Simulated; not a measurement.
# SePb, PBEsol: a self-consistent calculation at fixed positions

Program: an electronic-structure code (development build), plane waves with its own PAW datasets. The cell is a known structure type with other elements put in, then strained and with its atoms displaced. It was generated, and needn't be a real material.

## Input

Lengths are in Å, energies in eV and positions fractional. Keys for the starting density, mixing and convergence are left out.

```yaml
crystal:
  lattice:
    - [-0.00695, 3.052769, 3.141797]
    - [3.138159, -0.04109, 3.175936]
    - [3.061766, 3.010515, 0.035304]
  atoms:
    - { symbol: Se, position: [0.009981, 0.981091, 0.010161] }
    - { symbol: Pb, position: [0.516139, 0.464253, 0.473319] }
kpoints:
  mp_grid: { grid: [5, 5, 5], shift: [0.0, 0.5, 0.0] }
magnetization:
  spin_polarized: false
scf:
  occupations: { method: fermi_dirac, width: 0.0507 }
  lower_state_search: "off"
hamiltonian:
  pseudopotentials: { kind: paw }
  xc: pbesol
basis:
  ecutwfc: 420
```

## Result

- Free energy: -17180.1724 eV per cell, -8590.0862 eV per atom (its zero depends on the PAW datasets)
- Energy extrapolated to zero smearing: -17180.1724 eV per cell
- Valence electrons: 30
- k-points at the start of the run: 63
- Spin: not polarised

Electrons near each atom are the smooth valence density's integral over a sphere (radii in Å: Se 1.40, Pb 1.40). The spheres may overlap, only waves up to 11 Å⁻¹ are summed, and the values aren't ionic charges.

| Atom | Electrons |
|---|---|
| Se 1 | 14.93 |
| Pb 2 | 11.87 |

Long-wave Fourier components of the smooth valence density, as its integral over the cell times exp(-iG·r), in electrons:

| h k l | d, Å | Re | Im |
|---|---|---|---|
| 0 1 0 | 3.636 | 3.50 | -0.52 |
| 1 0 0 | 3.584 | 3.38 | 0.13 |
| 1 1 1 | 3.571 | 3.71 | -2.58 |
| 0 0 1 | 3.518 | 3.45 | -2.19 |
| 1 1 0 | 3.141 | 18.9 | 1.58 |
| 0 1 1 | 3.102 | 18.2 | 3.53 |
| 1 0 1 | 3.051 | 18.5 | -0.91 |
| 1 2 1 | 2.232 | 13.0 | 3.48 |
| 1 -1 0 | 2.205 | 13.1 | -3.14 |
| 2 1 1 | 2.189 | 13.3 | 0.34 |
| 0 1 -1 | 2.188 | 13.3 | 1.82 |
| 1 0 -1 | 2.183 | 13.2 | -1.30 |
| 1 1 2 | 2.147 | 12.6 | 1.53 |
| 1 2 0 | 1.903 | 3.55 | -0.06 |

This state isn't known to be the ground state.
